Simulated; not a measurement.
# Rb2Sn2Sb2, PBEsol: a self-consistent calculation at fixed positions

Program: an electronic-structure code (development build), plane waves with its own PAW datasets. The cell is a known structure type with other elements put in, at an estimated volume, with no exact symmetry. It was generated, and needn't be a real material.

## Input

Lengths are in Å, energies in eV and positions fractional. Keys for the starting density, mixing and convergence are left out.

```yaml
crystal:
  lattice:
    - [2.26072496, 3.8771473, -0.04500161]
    - [-2.29551801, 3.89723446, -0.00481115]
    - [-0.12141091, -0.0868792, 13.66066254]
  atoms:
    - { symbol: Rb, position: [0.19057, 0.420257, 0.682678] }
    - { symbol: Rb, position: [0.645841, 0.66354, 0.225806] }
    - { symbol: Sn, position: [0.981332, 0.054571, 0.998412] }
    - { symbol: Sn, position: [0.044601, 0.017201, 0.519639] }
    - { symbol: Sb, position: [0.359713, 0.316187, 0.37028] }
    - { symbol: Sb, position: [0.719663, 0.557746, 0.911947] }
kpoints:
  mp_grid: { grid: [5, 5, 2], shift: [0.5, 0.0, 0.0] }
magnetization:
  spin_polarized: false
scf:
  occupations: { method: fermi_dirac }
  lower_state_search: "off"
hamiltonian:
  pseudopotentials: { kind: paw }
  xc: pbesol
basis:
  ecutwfc: 420
```

## Result

- Free energy: -31147.9987 eV per cell, -5191.3331 eV per atom (its zero depends on the PAW datasets)
- Energy extrapolated to zero smearing: -31147.9659 eV per cell
- Valence electrons: 76
- k-points at the start of the run: 26
- Spin: not polarised

Electrons near each atom are the smooth valence density's integral over a sphere (radii in Å: Rb 1.40, Sn 1.40, Sb 1.40). The spheres may overlap, only waves up to 11 Å⁻¹ are summed, and the values aren't ionic charges.

| Atom | Electrons |
|---|---|
| Rb 1 | 7.48 |
| Rb 2 | 7.49 |
| Sn 3 | 12.42 |
| Sn 4 | 12.08 |
| Sb 5 | 13.02 |
| Sb 6 | 13.32 |

Long-wave Fourier components of the smooth valence density, as its integral over the cell times exp(-iG·r), in electrons:

| h k l | d, Å | Re | Im |
|---|---|---|---|
| 0 0 1 | 13.658 | 0.31 | -1.82 |
| 0 0 2 | 6.829 | 17.6 | 14.8 |
| 0 0 3 | 4.553 | 11.6 | 11.9 |
| 0 1 0 | 3.946 | -2.93 | -8.27 |
| 1 0 0 | 3.915 | 9.14 | -0.07 |
| 1 1 0 | 3.887 | 5.95 | -8.50 |
| 0 1 1 | 3.800 | -6.35 | 6.96 |
| 1 0 -1 | 3.785 | 4.37 | 10.8 |
| 0 1 -1 | 3.782 | -2.42 | 11.7 |
| 1 1 -1 | 3.751 | -1.14 | -17.7 |
| 1 0 1 | 3.742 | -0.33 | 30.6 |
| 1 1 1 | 3.726 | 8.38 | -13.9 |
| 0 1 2 | 3.430 | 23.7 | -14.7 |
| 1 0 -2 | 3.429 | 22.6 | 13.1 |

This state isn't known to be the ground state.
